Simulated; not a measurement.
# Sr2O3Fe, a composed functional: a self-consistent calculation at fixed positions

Program: an electronic-structure code (development build), plane waves with its own PAW datasets. The cell is a known structure type with other elements put in, at an estimated volume. It was generated, and needn't be a real material.

## Input

Lengths are in Å, energies in eV and positions fractional. Keys for the starting density, mixing and convergence are left out.

```yaml
crystal:
  lattice:
    - [2.45372089, 2.51394371, 0.0]
    - [2.45372089, -2.51394371, 0.0]
    - [1.55287203, 0.0, -10.97975737]
  atoms:
    - { symbol: Sr, position: [0.433, 0.433, 0.728] }
    - { symbol: Sr, position: [0.567, 0.567, 0.272] }
    - { symbol: O, position: [0.0, 0.0, 0.657] }
    - { symbol: O, position: [0.0, 0.0, 0.343] }
    - { symbol: Fe, position: [0.0, 0.0, 0.5] }
    - { symbol: O, position: [0.5, 0.5, 0.5] }
kpoints:
  mp_grid: { grid: [5, 5, 2], shift: [0.0, 0.0, 0.0] }
magnetization:
  spin_polarized: false
scf:
  occupations: { method: cold, width: 0.021 }
  lower_state_search: "off"
hamiltonian:
  pseudopotentials: { kind: paw }
  xc: { exchange: { b88: 0.67, rpw86: 0.33 }, correlation: pbesol }
basis:
  ecutwfc: 420
```

## Result

- Free energy: -13359.2371 eV per cell, -2226.5395 eV per atom (its zero depends on the PAW datasets)
- Energy extrapolated to zero smearing: -13359.2371 eV per cell
- Valence electrons: 54
- k-points at the start of the run: 18
- Spin: not polarised

Electrons near each atom are the smooth valence density's integral over a sphere (radii in Å: Sr 1.40, O 0.95, Fe 1.40). The spheres may overlap, only waves up to 11 Å⁻¹ are summed, and the values aren't ionic charges.

| Atom | Electrons |
|---|---|
| Sr 1 | 8.10 |
| Sr 2 | 8.10 |
| O 3 | 5.72 |
| O 4 | 5.72 |
| Fe 5 | 16.37 |
| O 6 | 5.48 |

Long-wave Fourier components of the smooth valence density, as its integral over the cell times exp(-iG·r), in electrons:

| h k l | d, Å | Re | Im |
|---|---|---|---|
| 0 0 1 | 10.980 | -30.6 | 0.00 |
| 0 0 2 | 5.490 | 1.07 | 0.00 |
| 0 0 3 | 3.660 | -2.65 | 0.00 |
| 0 1 0 | 3.494 | 7.24 | 0.00 |
| 1 0 0 | 3.494 | 7.24 | 0.00 |
| 0 1 1 | 3.431 | -6.95 | 0.00 |
| 1 0 1 | 3.431 | -6.95 | 0.00 |
| 0 1 -1 | 3.237 | -15.1 | 0.00 |
| 1 0 -1 | 3.237 | -15.1 | 0.00 |
| 0 1 2 | 3.092 | 10.6 | 0.00 |
| 1 0 2 | 3.092 | 10.6 | 0.00 |
| 0 1 -2 | 2.822 | 11.8 | 0.00 |
| 1 0 -2 | 2.822 | 11.8 | 0.00 |
| 0 0 4 | 2.745 | 16.4 | 0.00 |

This state isn't known to be the ground state.
